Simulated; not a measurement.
# Lu8S16Mg4, r2SCAN: a self-consistent calculation at fixed positions

Program: an electronic-structure code (development build), plane waves with its own PAW datasets. The cell is a slab in vacuum. It was generated, and needn't be a real material.

## Input

Lengths are in Å, energies in eV and positions fractional. Keys for the starting density, mixing and convergence are left out.

```yaml
crystal:
  lattice:
    - [7.959429, 0.0, 0.0]
    - [-3.801953, 6.803494, 0.0]
    - [0.0, 0.0, 21.475891]
  atoms:
    - { symbol: Lu, position: [0.862469, 0.662389, 0.040421] }
    - { symbol: Lu, position: [0.516914, 0.964158, 0.355125] }
    - { symbol: Lu, position: [0.313022, 0.18926, 0.027092] }
    - { symbol: Lu, position: [0.013356, 0.481148, 0.34113] }
    - { symbol: Lu, position: [0.344068, 0.69166, 0.036999] }
    - { symbol: Lu, position: [0.999177, 0.945862, 0.336568] }
    - { symbol: Lu, position: [0.179305, 0.822463, 0.18646] }
    - { symbol: Lu, position: [0.823455, 0.109264, 0.506512] }
    - { symbol: S, position: [0.849659, 0.661837, 0.26739] }
    - { symbol: S, position: [0.536, 0.994839, 0.56934] }
    - { symbol: S, position: [0.986419, 0.519995, 0.121404] }
    - { symbol: S, position: [0.636435, 0.806181, 0.417802] }
    - { symbol: S, position: [0.348572, 0.639084, 0.277479] }
    - { symbol: S, position: [0.025043, 0.981325, 0.577713] }
    - { symbol: S, position: [0.855184, 0.135478, 0.251792] }
    - { symbol: S, position: [0.52395, 0.458944, 0.558164] }
    - { symbol: S, position: [0.336271, 0.145285, 0.261744] }
    - { symbol: S, position: [0.052204, 0.471778, 0.579741] }
    - { symbol: S, position: [0.53371, 0.011985, 0.124376] }
    - { symbol: S, position: [0.191278, 0.330848, 0.419906] }
    - { symbol: S, position: [0.494654, 0.46867, 0.097199] }
    - { symbol: S, position: [0.16518, 0.824746, 0.417447] }
    - { symbol: S, position: [0.002994, 0.990579, 0.127394] }
    - { symbol: S, position: [0.714259, 0.309669, 0.404399] }
    - { symbol: Mg, position: [0.860359, 0.140508, 0.156055] }
    - { symbol: Mg, position: [0.52943, 0.475385, 0.457457] }
    - { symbol: Mg, position: [0.499749, 0.482502, 0.227568] }
    - { symbol: Mg, position: [0.183343, 0.799078, 0.540783] }
kpoints:
  mp_grid: { grid: [3, 3, 1], shift: [0.5, 0.0, 0.0] }
magnetization:
  spin_polarized: false
scf:
  occupations: { method: fermi_dirac }
  lower_state_search: "off"
hamiltonian:
  pseudopotentials: { kind: paw }
  xc: r2scan
basis:
  ecutwfc: 500
```

## Result

- Free energy: -140180.2691 eV per cell, -5006.4382 eV per atom (its zero depends on the PAW datasets)
- Energy extrapolated to zero smearing: -140180.0288 eV per cell
- Valence electrons: 336
- k-points at the start of the run: 5
- Spin: not polarised

Electrons near each atom are the smooth valence density's integral over a sphere (radii in Å: Lu 1.40, S 1.32, Mg 1.40). The spheres may overlap, only waves up to 11 Å⁻¹ are summed, and the values aren't ionic charges.

| Atom | Electrons |
|---|---|
| Lu 1 | 22.68 |
| Lu 2 | 22.90 |
| Lu 3 | 22.65 |
| Lu 4 | 22.76 |
| Lu 5 | 22.54 |
| Lu 6 | 22.77 |
| Lu 7 | 22.77 |
| Lu 8 | 22.74 |
| S 9 | 5.46 |
| S 10 | 5.23 |
| S 11 | 5.45 |
| S 12 | 5.52 |
| S 13 | 5.40 |
| S 14 | 5.09 |
| S 15 | 5.45 |
| S 16 | 5.01 |
| S 17 | 5.36 |
| S 18 | 5.04 |
| S 19 | 5.29 |
| S 20 | 5.25 |
| S 21 | 5.41 |
| S 22 | 5.37 |
| S 23 | 5.47 |
| S 24 | 5.48 |
| Mg 25 | 9.72 |
| Mg 26 | 9.20 |
| Mg 27 | 8.92 |
| Mg 28 | 8.95 |

Long-wave Fourier components of the smooth valence density, as its integral over the cell times exp(-iG·r), in electrons:

| h k l | d, Å | Re | Im |
|---|---|---|---|
| 0 0 1 | 21.476 | -23.0 | -159 |
| 0 0 2 | 10.738 | 53.2 | -10.7 |
| 0 0 3 | 7.159 | 40.2 | -35.2 |
| 1 0 0 | 6.948 | 28.0 | -22.0 |
| 0 1 0 | 6.803 | 28.3 | 33.0 |
| 1 -1 0 | 6.792 | -21.8 | -10.6 |
| 1 0 1 | 6.611 | -28.9 | -59.6 |
| 1 0 -1 | 6.611 | -2.34 | -16.9 |
| 0 1 1 | 6.486 | -4.26 | 8.30 |
| 0 1 -1 | 6.486 | -53.4 | 39.6 |
| 1 -1 1 | 6.476 | 11.7 | -22.9 |
| 1 -1 -1 | 6.476 | 34.0 | -56.3 |
| 1 0 2 | 5.833 | -35.7 | 4.58 |
| 1 0 -2 | 5.833 | -1.74 | 2.56 |

This state isn't known to be the ground state.
